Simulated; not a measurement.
# AgO2Fe, r2SCAN: a self-consistent calculation at fixed positions

Program: an electronic-structure code (development build), plane waves with its own PAW datasets. The cell is strained, with displaced atoms. It was generated, and needn't be a real material.

## Input

Lengths are in Å, energies in eV and positions fractional. Keys for the starting density, mixing and convergence are left out.

```yaml
crystal:
  lattice:
    - [2.960346, 0.001111, 0.033323]
    - [-1.479211, 2.574131, -0.017252]
    - [-1.411908, 0.856279, 5.978826]
  atoms:
    - { symbol: Ag, position: [0.977975, 0.983474, 0.982551] }
    - { symbol: O, position: [0.112981, 0.894119, 0.333824] }
    - { symbol: O, position: [0.872522, 0.095079, 0.665576] }
    - { symbol: Fe, position: [0.516408, 0.513463, 0.490453] }
kpoints:
  mp_grid: { grid: [7, 7, 3], shift: [0.0, 0.0, 0.5] }
magnetization:
  spin_polarized: true
scf:
  occupations: { method: fermi_dirac }
hamiltonian:
  pseudopotentials: { kind: paw }
  xc: r2scan
basis:
  ecutwfc: 500
```

## Result

- Free energy: -13225.8211 eV per cell, -3306.4553 eV per atom (its zero depends on the PAW datasets)
- Energy extrapolated to zero smearing: -13225.8164 eV per cell
- Valence electrons: 47
- k-points at the start of the run: 74
- Spin: collinear
- Total spin moment of the cell: about 5.0 μB

Electrons near each atom are the smooth valence density's integral over a sphere (radii in Å: Ag 1.40, O 0.95, Fe 1.40). The spheres may overlap, only waves up to 11 Å⁻¹ are summed, and the values aren't ionic charges. The spin moments are the program's own, from other spheres that don't overlap.

| Atom | Electrons | Spin moment, μB |
|---|---|---|
| Ag 1 | 18.36 | 0.04 |
| O 2 | 5.81 | 0.33 |
| O 3 | 5.84 | 0.31 |
| Fe 4 | 16.16 | 3.82 |

Long-wave Fourier components of the smooth valence density, as the integral over the cell of the density times exp(-iG·r), in electrons:

| h k l | d, Å | Re | Im |
|---|---|---|---|
| 0 0 1 | 5.995 | -3.13 | 0.99 |
| 0 0 2 | 2.997 | 19.1 | 4.08 |
| 0 1 0 | 2.549 | 7.29 | 2.22 |
| 1 0 0 | 2.548 | 6.62 | 2.83 |
| 1 -1 -1 | 2.533 | 6.85 | 0.03 |
| 1 -1 0 | 2.480 | 22.1 | 0.20 |
| 0 1 1 | 2.475 | 21.2 | 2.04 |
| 1 0 -1 | 2.456 | 22.1 | -1.22 |
| 1 0 1 | 2.248 | 11.9 | 1.65 |
| 0 1 -1 | 2.235 | 12.3 | -1.59 |
| 1 -1 -2 | 2.209 | 11.9 | -3.06 |
| 1 -1 1 | 2.108 | -6.02 | 0.84 |
| 0 1 2 | 2.093 | -6.15 | 2.30 |
| 1 0 -2 | 2.071 | -5.75 | 0.95 |

This state isn't known to be the ground state.
